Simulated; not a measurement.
# Os2Ga4, r2SCAN: a self-consistent calculation at fixed positions

Program: an electronic-structure code (development build), plane waves with its own PAW datasets. The cell matches entry 1522721 of the Crystallography Open Database, at 0.995 times its volume per atom.

## Input

Lengths are in Å, energies in eV and positions fractional. Keys for the starting density, mixing and convergence are left out.

```yaml
crystal:
  lattice:
    - [0.0, 4.73271, 0.0]
    - [0.0, -2.366355, 4.366774]
    - [4.114662, 2.366355, 0.0]
  atoms:
    - { symbol: Os, position: [0.0, 0.0, 0.0] }
    - { symbol: Os, position: [0.25, 0.5, 0.5] }
    - { symbol: Ga, position: [0.67, 0.0, 0.66] }
    - { symbol: Ga, position: [0.33, 0.0, 0.34] }
    - { symbol: Ga, position: [0.58, 0.5, 0.84] }
    - { symbol: Ga, position: [0.92, 0.5, 0.16] }
kpoints:
  mp_grid: { grid: [5, 4, 5], shift: [0.0, 0.0, 0.5] }
magnetization:
  spin_polarized: false
scf:
  occupations: { method: gaussian, width: 0.1261 }
  lower_state_search: "off"
hamiltonian:
  pseudopotentials: { kind: paw }
  xc: r2scan
basis:
  ecutwfc: 500
```

## Result

- Free energy: -37957.5358 eV per cell, -6326.2560 eV per atom (its zero depends on the PAW datasets)
- Energy extrapolated to zero smearing: -37957.5358 eV per cell
- Valence electrons: 84
- k-points at the start of the run: 33
- Spin: not polarised

Electrons near each atom are the smooth valence density's integral over a sphere (radii in Å: Os 1.40, Ga 1.40). The spheres may overlap, only waves up to 11 Å⁻¹ are summed, and the values aren't ionic charges.

| Atom | Electrons |
|---|---|
| Os 1 | 14.99 |
| Os 2 | 14.99 |
| Ga 3 | 12.50 |
| Ga 4 | 12.50 |
| Ga 5 | 12.50 |
| Ga 6 | 12.50 |

Long-wave Fourier components of the smooth valence density, as its integral over the cell times exp(-iG·r), in electrons:

| h k l | d, Å | Re | Im |
|---|---|---|---|
| 1 0 0 | 3.713 | 1.28 | -1.28 |
| 1 0 1 | 3.713 | 1.28 | 1.28 |
| 1 -1 0 | 3.713 | 1.28 | 1.28 |
| 1 -1 1 | 3.713 | 1.28 | -1.28 |
| 0 1 1 | 2.995 | -1.19 | 0.00 |
| 0 1 -1 | 2.995 | -1.19 | 0.00 |
| 1 1 0 | 2.374 | -0.78 | -0.78 |
| 1 1 1 | 2.374 | -0.78 | 0.78 |
| 1 -2 0 | 2.374 | -0.78 | 0.78 |
| 1 -2 1 | 2.374 | -0.78 | -0.78 |
| 1 0 2 | 2.290 | 21.8 | -21.8 |
| 1 0 -1 | 2.290 | 21.8 | 21.8 |
| 1 -1 2 | 2.290 | 21.8 | 21.8 |
| 1 -1 -1 | 2.290 | 21.8 | -21.8 |

This state isn't known to be the ground state.
